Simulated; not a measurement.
# LaMg3, PBE: a self-consistent calculation at fixed positions

Program: an electronic-structure code (development build), plane waves with its own PAW datasets. The cell matches entry 1522791 of the Crystallography Open Database, at 0.961 times its volume per atom.

## Input

Lengths are in Å, energies in eV and positions fractional. Keys for the starting density, mixing and convergence are left out.

```yaml
crystal:
  lattice:
    - [0.0, 3.69666665, 3.69666665]
    - [3.69666665, 0.0, 3.69666665]
    - [3.69666665, 3.69666665, 0.0]
  atoms:
    - { symbol: La, position: [0.0, 0.0, 0.0] }
    - { symbol: Mg, position: [0.5, 0.5, 0.5] }
    - { symbol: Mg, position: [0.25, 0.25, 0.25] }
    - { symbol: Mg, position: [0.75, 0.75, 0.75] }
kpoints:
  mp_grid: { grid: [4, 4, 4], shift: [0.0, 0.0, 0.0] }
magnetization:
  spin_polarized: false
scf:
  occupations: { method: fermi_dirac }
  lower_state_search: "off"
hamiltonian:
  pseudopotentials: { kind: paw }
  xc: pbe
basis:
  ecutwfc: 420
```

## Result

- Free energy: -12022.0333 eV per cell, -3005.5083 eV per atom (its zero depends on the PAW datasets)
- Energy extrapolated to zero smearing: -12022.0039 eV per cell
- Valence electrons: 41
- k-points at the start of the run: 8
- Spin: not polarised

Electrons near each atom are the smooth valence density's integral over a sphere (radii in Å: La 1.40, Mg 1.40). The spheres may overlap, only waves up to 11 Å⁻¹ are summed, and the values aren't ionic charges.

| Atom | Electrons |
|---|---|
| La 1 | 8.28 |
| Mg 2 | 8.85 |
| Mg 3 | 8.96 |
| Mg 4 | 8.96 |

Long-wave Fourier components of the smooth valence density, as its integral over the cell times exp(-iG·r), in electrons:

| h k l | d, Å | Re | Im |
|---|---|---|---|
| 0 0 1 | 4.269 | -1.83 | 0.00 |
| 0 1 0 | 4.269 | -1.83 | 0.00 |
| 1 0 0 | 4.269 | -1.83 | 0.00 |
| 1 1 1 | 4.269 | -1.83 | 0.00 |
| 0 1 1 | 3.697 | -2.37 | 0.00 |
| 1 0 1 | 3.697 | -2.37 | 0.00 |
| 1 1 0 | 3.697 | -2.37 | 0.00 |
| 1 2 1 | 2.614 | 22.9 | 0.00 |
| 2 1 1 | 2.614 | 22.9 | 0.00 |
| 0 1 -1 | 2.614 | 22.9 | 0.00 |
| 1 0 -1 | 2.614 | 22.9 | 0.00 |
| 1 1 2 | 2.614 | 22.9 | 0.00 |
| 1 -1 0 | 2.614 | 22.9 | 0.00 |
| 0 1 2 | 2.229 | -4.01 | 0.00 |

This state isn't known to be the ground state.
